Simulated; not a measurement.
# Sr2Cr2S4, r2SCAN: a self-consistent calculation at fixed positions

Program: an electronic-structure code (development build), plane waves with its own PAW datasets. The cell is a known structure type with other elements put in, at an estimated volume. It was generated, and needn't be a real material.

## Input

Lengths are in Å, energies in eV and positions fractional. Keys for the starting density, mixing and convergence are left out.

```yaml
crystal:
  lattice:
    - [3.1522516, 3.17735762, 0.0]
    - [3.1522516, -3.17735762, 0.0]
    - [0.0, 0.0, -8.75072614]
  atoms:
    - { symbol: Sr, position: [0.25, 0.75, 0.8019] }
    - { symbol: Sr, position: [0.75, 0.25, 0.1981] }
    - { symbol: Cr, position: [0.25, 0.75, 0.4068] }
    - { symbol: Cr, position: [0.75, 0.25, 0.5932] }
    - { symbol: S, position: [0.25, 0.75, 0.1504] }
    - { symbol: S, position: [0.75, 0.25, 0.8496] }
    - { symbol: S, position: [0.75, 0.75, 0.5] }
    - { symbol: S, position: [0.25, 0.25, 0.5] }
kpoints:
  mp_grid: { grid: [4, 4, 2], shift: [0.0, 0.0, 0.0] }
magnetization:
  spin_polarized: false
scf:
  occupations: { method: fermi_dirac, width: 0.013 }
  lower_state_search: "off"
hamiltonian:
  pseudopotentials: { kind: paw }
  xc: r2scan
basis:
  ecutwfc: 500
```

## Result

- Free energy: -17507.2530 eV per cell, -2188.4066 eV per atom (its zero depends on the PAW datasets)
- Energy extrapolated to zero smearing: -17507.2455 eV per cell
- Valence electrons: 72
- k-points at the start of the run: 14
- Spin: not polarised

Electrons near each atom are the smooth valence density's integral over a sphere (radii in Å: Sr 1.40, Cr 1.40, S 1.32). The spheres may overlap, only waves up to 11 Å⁻¹ are summed, and the values aren't ionic charges.

| Atom | Electrons |
|---|---|
| Sr 1 | 7.97 |
| Sr 2 | 7.97 |
| Cr 3 | 13.62 |
| Cr 4 | 13.62 |
| S 5 | 5.40 |
| S 6 | 5.40 |
| S 7 | 5.58 |
| S 8 | 5.58 |

Long-wave Fourier components of the smooth valence density, as its integral over the cell times exp(-iG·r), in electrons:

| h k l | d, Å | Re | Im |
|---|---|---|---|
| 0 0 1 | 8.751 | -20.9 | 0.00 |
| 0 0 2 | 4.375 | 4.13 | 0.00 |
| 0 1 1 | 3.985 | 6.95 | 0.00 |
| 0 1 -1 | 3.985 | -6.95 | 0.00 |
| 1 0 1 | 3.985 | -6.95 | 0.00 |
| 1 0 -1 | 3.985 | 6.95 | 0.00 |
| 1 -1 0 | 3.177 | -29.3 | 0.00 |
| 1 1 0 | 3.152 | 29.1 | 0.00 |
| 0 1 2 | 3.129 | -18.3 | 0.00 |
| 0 1 -2 | 3.129 | 18.3 | 0.00 |
| 1 0 2 | 3.129 | 18.3 | 0.00 |
| 1 0 -2 | 3.129 | -18.3 | 0.00 |
| 1 -1 1 | 2.987 | 4.28 | 0.00 |
| 1 -1 -1 | 2.987 | 4.28 | 0.00 |

This state isn't known to be the ground state.
